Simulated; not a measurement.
# AuNaNb4O8, PBE: a self-consistent calculation at fixed positions

Program: an electronic-structure code (development build), plane waves with its own PAW datasets. The cell is a slab in vacuum. It was generated, and needn't be a real material.

## Input

Lengths are in Å, energies in eV and positions fractional. Keys for the starting density, mixing and convergence are left out.

```yaml
crystal:
  lattice:
    - [5.123834, 0.0, 0.0]
    - [1.932083, 7.126258, 0.0]
    - [0.0, 0.0, 21.53591487]
  atoms:
    - { symbol: Au, position: [0.873132, 0.227944, 0.59780496] }
    - { symbol: Na, position: [0.449868, 0.117774, 0.49563713] }
    - { symbol: Nb, position: [0.042249, 0.901573, 0.51780242] }
    - { symbol: Nb, position: [0.617192, 0.778161, 0.40219504] }
    - { symbol: Nb, position: [0.857195, 0.306125, 0.46750956] }
    - { symbol: Nb, position: [0.243136, 0.459841, 0.57817256] }
    - { symbol: O, position: [0.320591, 0.371168, 0.45676905] }
    - { symbol: O, position: [0.589309, 0.827193, 0.51902987] }
    - { symbol: O, position: [0.233209, 0.541671, 0.4437547] }
    - { symbol: O, position: [0.624205, 0.701787, 0.54461031] }
    - { symbol: O, position: [0.204623, 0.043593, 0.43540126] }
    - { symbol: O, position: [0.731512, 0.054054, 0.43327662] }
    - { symbol: O, position: [0.650945, 0.189379, 0.5507896] }
    - { symbol: O, position: [0.160431, 0.191887, 0.54876872] }
kpoints:
  mp_grid: { grid: [4, 3, 1], shift: [0.0, 0.5, 0.0] }
magnetization:
  spin_polarized: false
scf:
  occupations: { method: fermi_dirac }
hamiltonian:
  pseudopotentials: { kind: paw }
  xc: pbe
basis:
  ecutwfc: 420
```

## Result

- Free energy: -37349.3053 eV per cell, -2667.8075 eV per atom (its zero depends on the PAW datasets)
- Energy extrapolated to zero smearing: -37348.9930 eV per cell
- Valence electrons: 128
- k-points at the start of the run: 7
- Spin: not polarised

Electrons near each atom are the smooth valence density's integral over a sphere (radii in Å: Au 1.40, Na 1.40, Nb 1.40, O 0.95). The spheres may overlap, only waves up to 11 Å⁻¹ are summed, and the values aren't ionic charges.

| Atom | Electrons |
|---|---|
| Au 1 | 19.36 |
| Na 2 | 10.62 |
| Nb 3 | 10.96 |
| Nb 4 | 10.84 |
| Nb 5 | 10.97 |
| Nb 6 | 10.96 |
| O 7 | 5.99 |
| O 8 | 6.69 |
| O 9 | 5.92 |
| O 10 | 6.64 |
| O 11 | 5.52 |
| O 12 | 5.54 |
| O 13 | 6.12 |
| O 14 | 5.86 |

Long-wave Fourier components of the smooth valence density, as its integral over the cell times exp(-iG·r), in electrons:

| h k l | d, Å | Re | Im |
|---|---|---|---|
| 0 0 1 | 21.536 | -116 | 5.69 |
| 0 0 2 | 10.768 | 86.3 | -9.01 |
| 0 0 3 | 7.179 | -47.9 | 8.78 |
| 0 1 0 | 7.126 | 11.7 | -25.0 |
| 0 1 1 | 6.766 | 1.99 | 18.9 |
| 0 1 -1 | 6.766 | -25.0 | 26.1 |
| 0 1 2 | 5.943 | -9.25 | -10.2 |
| 0 1 -2 | 5.943 | 31.4 | -21.4 |
| 0 0 4 | 5.384 | 13.0 | -5.49 |
| 0 1 3 | 5.057 | 6.69 | 2.12 |
| 0 1 -3 | 5.057 | -27.7 | 12.1 |
| 1 0 0 | 4.945 | 2.91 | 6.97 |
| 1 0 1 | 4.820 | -2.85 | 3.94 |
| 1 0 -1 | 4.820 | -1.25 | -13.8 |

This state isn't known to be the ground state.
